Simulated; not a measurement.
# H6O4Li2, r2SCAN: a self-consistent calculation at fixed positions

Program: an electronic-structure code (development build), plane waves with its own PAW datasets. The cell matches entry 2106174 of the Crystallography Open Database, at 1.009 times its volume per atom.

## Input

Lengths are in Å, energies in eV and positions fractional. Keys for the starting density, mixing and convergence are left out.

```yaml
crystal:
  lattice:
    - [3.69552456, 4.1417955, 0.0]
    - [3.69552456, -4.1417955, 0.0]
    - [1.10988085, 0.0, -3.00041494]
  atoms:
    - { symbol: H, position: [0.225, 0.989, 0.996] }
    - { symbol: H, position: [0.011, 0.775, 0.004] }
    - { symbol: H, position: [0.775, 0.011, 0.004] }
    - { symbol: H, position: [0.989, 0.225, 0.996] }
    - { symbol: O, position: [0.2066, 0.7934, 0.0] }
    - { symbol: O, position: [0.7934, 0.2066, 0.0] }
    - { symbol: Li, position: [0.3474, 0.6526, 0.5] }
    - { symbol: Li, position: [0.6526, 0.3474, 0.5] }
    - { symbol: H, position: [0.237, 0.237, 0.369] }
    - { symbol: H, position: [0.763, 0.763, 0.631] }
    - { symbol: O, position: [0.2857, 0.2857, 0.6048] }
    - { symbol: O, position: [0.7143, 0.7143, 0.3952] }
kpoints:
  mp_grid: { grid: [4, 4, 6], shift: [0.0, 0.0, 0.5] }
magnetization:
  spin_polarized: false
scf:
  occupations: { method: fermi_dirac }
  lower_state_search: "off"
hamiltonian:
  pseudopotentials: { kind: paw }
  xc: r2scan
basis:
  ecutwfc: 500
```

## Result

- Free energy: -2784.5334 eV per cell, -232.0445 eV per atom (its zero depends on the PAW datasets)
- Energy extrapolated to zero smearing: -2784.5334 eV per cell
- Valence electrons: 36
- k-points at the start of the run: 30
- Spin: not polarised

Electrons near each atom are the smooth valence density's integral over a sphere (radii in Å: H 0.66, O 0.95, Li 1.40). The spheres may overlap, only waves up to 11 Å⁻¹ are summed, and the values aren't ionic charges.

| Atom | Electrons |
|---|---|
| H 1 | 0.82 |
| H 2 | 0.82 |
| H 3 | 0.82 |
| H 4 | 0.82 |
| O 5 | 5.89 |
| O 6 | 5.89 |
| Li 7 | 3.57 |
| Li 8 | 3.57 |
| H 9 | 1.13 |
| H 10 | 1.13 |
| O 11 | 5.89 |
| O 12 | 5.89 |

Long-wave Fourier components of the smooth valence density, as its integral over the cell times exp(-iG·r), in electrons:

| h k l | d, Å | Re | Im |
|---|---|---|---|
| 0 1 0 | 5.316 | -0.46 | 0.00 |
| 1 0 0 | 5.316 | -0.46 | 0.00 |
| 1 -1 0 | 4.142 | 1.66 | 0.00 |
| 1 1 0 | 3.466 | 4.30 | 0.00 |
| 0 0 1 | 3.000 | -0.92 | 0.00 |
| 0 1 1 | 2.974 | 12.1 | 0.00 |
| 1 0 1 | 2.974 | 12.1 | 0.00 |
| 1 1 1 | 2.800 | 10.2 | 0.00 |
| 0 2 0 | 2.658 | -16.8 | 0.00 |
| 2 0 0 | 2.658 | -16.8 | 0.00 |
| 1 -2 0 | 2.565 | -5.17 | 0.00 |
| 2 -1 0 | 2.565 | -5.17 | 0.00 |
| 1 -1 1 | 2.430 | -11.9 | 0.00 |
| 1 -1 -1 | 2.430 | -11.9 | 0.00 |

This state isn't known to be the ground state.
